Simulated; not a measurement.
# Ti2Sb2, PBE: a self-consistent calculation at fixed positions

Program: an electronic-structure code (development build), plane waves with its own PAW datasets. The cell is a known structure type with other elements put in, at an estimated volume. It was generated, and needn't be a real material.

## Input

Lengths are in Å, energies in eV and positions fractional. Keys for the starting density, mixing and convergence are left out.

```yaml
crystal:
  lattice:
    - [4.00360873, 0.0, 0.0]
    - [-2.00180486, 3.46722962, 0.0]
    - [0.0, 0.0, 5.21855371]
  atoms:
    - { symbol: Ti, position: [0.0, 0.0, 0.0], spin: 1, spin_axis: [1.0, 0.0, 0.0] }
    - { symbol: Ti, position: [0.0, 0.0, 0.5], spin: 1, spin_axis: [-0.5, 0.86602, 0.0] }
    - { symbol: Sb, position: [0.3333, 0.6667, 0.25] }
    - { symbol: Sb, position: [0.6666, 0.3333, 0.75] }
kpoints:
  mp_grid: { grid: [5, 5, 4], shift: [0.0, 0.0, 0.0] }
magnetization:
  noncollinear: true
  spin_orbit: false
scf:
  occupations: { method: fermi_dirac }
hamiltonian:
  pseudopotentials: { kind: paw }
  xc: pbe
basis:
  ecutwfc: 420
```

## Result

- Free energy: -17968.4311 eV per cell, -4492.1078 eV per atom (its zero depends on the PAW datasets)
- Energy extrapolated to zero smearing: -17968.3819 eV per cell
- Valence electrons: 54
- k-points at the start of the run: 27
- Spin: spinor wavefunctions, with every site's spin moment under 0.01 μB

Electrons near each atom are the smooth valence density's integral over a sphere (radii in Å: Ti 1.40, Sb 1.40). The spheres may overlap, only waves up to 11 Å⁻¹ are summed, and the values aren't ionic charges.

| Atom | Electrons |
|---|---|
| Ti 1 | 11.41 |
| Ti 2 | 11.41 |
| Sb 3 | 13.55 |
| Sb 4 | 13.55 |

Long-wave Fourier components of the smooth valence density, as its integral over the cell times exp(-iG·r), in electrons:

| h k l | d, Å | Re | Im |
|---|---|---|---|
| 0 1 0 | 3.467 | 6.44 | 0.00 |
| 1 0 0 | 3.467 | 6.43 | 0.00 |
| 1 -1 0 | 3.467 | 6.43 | 0.00 |
| 0 1 1 | 2.888 | 14.9 | 0.00 |
| 0 1 -1 | 2.888 | -14.9 | 0.00 |
| 1 0 1 | 2.888 | -14.9 | 0.00 |
| 1 0 -1 | 2.888 | 14.9 | 0.00 |
| 1 -1 1 | 2.888 | 14.9 | 0.00 |
| 1 -1 -1 | 2.888 | -14.9 | 0.00 |
| 0 0 2 | 2.609 | -3.09 | 0.00 |
| 0 1 2 | 2.085 | 16.1 | 0.00 |
| 0 1 -2 | 2.085 | 16.1 | 0.00 |
| 1 0 2 | 2.085 | 16.2 | 0.00 |
| 1 0 -2 | 2.085 | 16.2 | 0.00 |

This state isn't known to be the ground state.
